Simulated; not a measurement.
# Th2Rh4, HSE06: a self-consistent calculation at fixed positions

Program: an electronic-structure code (development build), plane waves with its own PAW datasets. The cell is a known structure type with other elements put in, at an estimated volume. It was generated, and needn't be a real material.

## Input

Lengths are in Å, energies in eV and positions fractional. Keys for the starting density, mixing and convergence are left out.

```yaml
crystal:
  lattice:
    - [0.0, 3.838835, 3.838835]
    - [3.838835, 0.0, 3.838835]
    - [3.838835, 3.838835, 0.0]
  atoms:
    - { symbol: Th, position: [0.0, 0.0, 0.0] }
    - { symbol: Th, position: [0.25, 0.25, 0.25] }
    - { symbol: Rh, position: [0.625, 0.625, 0.625] }
    - { symbol: Rh, position: [0.125, 0.625, 0.625] }
    - { symbol: Rh, position: [0.625, 0.625, 0.125] }
    - { symbol: Rh, position: [0.625, 0.125, 0.625] }
kpoints:
  mp_grid: { grid: [2, 2, 2], shift: [0, 0, 0] }
magnetization:
  spin_polarized: false
scf:
  occupations: { method: fermi_dirac }
hamiltonian:
  pseudopotentials: { kind: paw }
  xc: hse06
basis:
  ecutwfc: 420
```

## Result

The hybrid ran on the mesh above. Its free energy and density were then corrected to a 4×4×4 mesh, by adding the change that a PBE run showed between the two meshes.

- Free energy: -52096.1118 eV per cell, -8682.6853 eV per atom (its zero depends on the PAW datasets)
- Valence electrons: 92
- k-points at the start of the run: 3
- Spin: not polarised

Electrons near each atom are the smooth valence density's integral over a sphere (radii in Å: Th 1.40, Rh 1.40). The spheres may overlap, only waves up to 11 Å⁻¹ are summed, and the values aren't ionic charges.

| Atom | Electrons |
|---|---|
| Th 1 | 8.59 |
| Th 2 | 8.59 |
| Rh 3 | 16.41 |
| Rh 4 | 16.41 |
| Rh 5 | 16.41 |
| Rh 6 | 16.41 |

Long-wave Fourier components of the smooth valence density, as the integral over the cell of the density times exp(-iG·r), in electrons:

| h k l | d, Å | Re | Im |
|---|---|---|---|
| 0 0 1 | 4.433 | -12.5 | 12.5 |
| 0 1 0 | 4.433 | -12.5 | 12.5 |
| 1 0 0 | 4.433 | -12.5 | 12.5 |
| 1 1 1 | 4.433 | -12.5 | -12.5 |
| 0 1 -1 | 2.715 | 5.86 | 0.00 |
| 1 0 -1 | 2.715 | 5.86 | 0.00 |
| 1 1 2 | 2.715 | 5.86 | 0.00 |
| 1 2 1 | 2.715 | 5.86 | 0.00 |
| 1 -1 0 | 2.715 | 5.86 | 0.00 |
| 2 1 1 | 2.715 | 5.86 | 0.00 |
| 0 1 2 | 2.315 | 13.5 | 13.5 |
| 0 2 1 | 2.315 | 13.5 | 13.5 |
| 1 0 2 | 2.315 | 13.5 | 13.5 |
| 1 1 -1 | 2.315 | 13.5 | -13.5 |

This state isn't known to be the ground state.
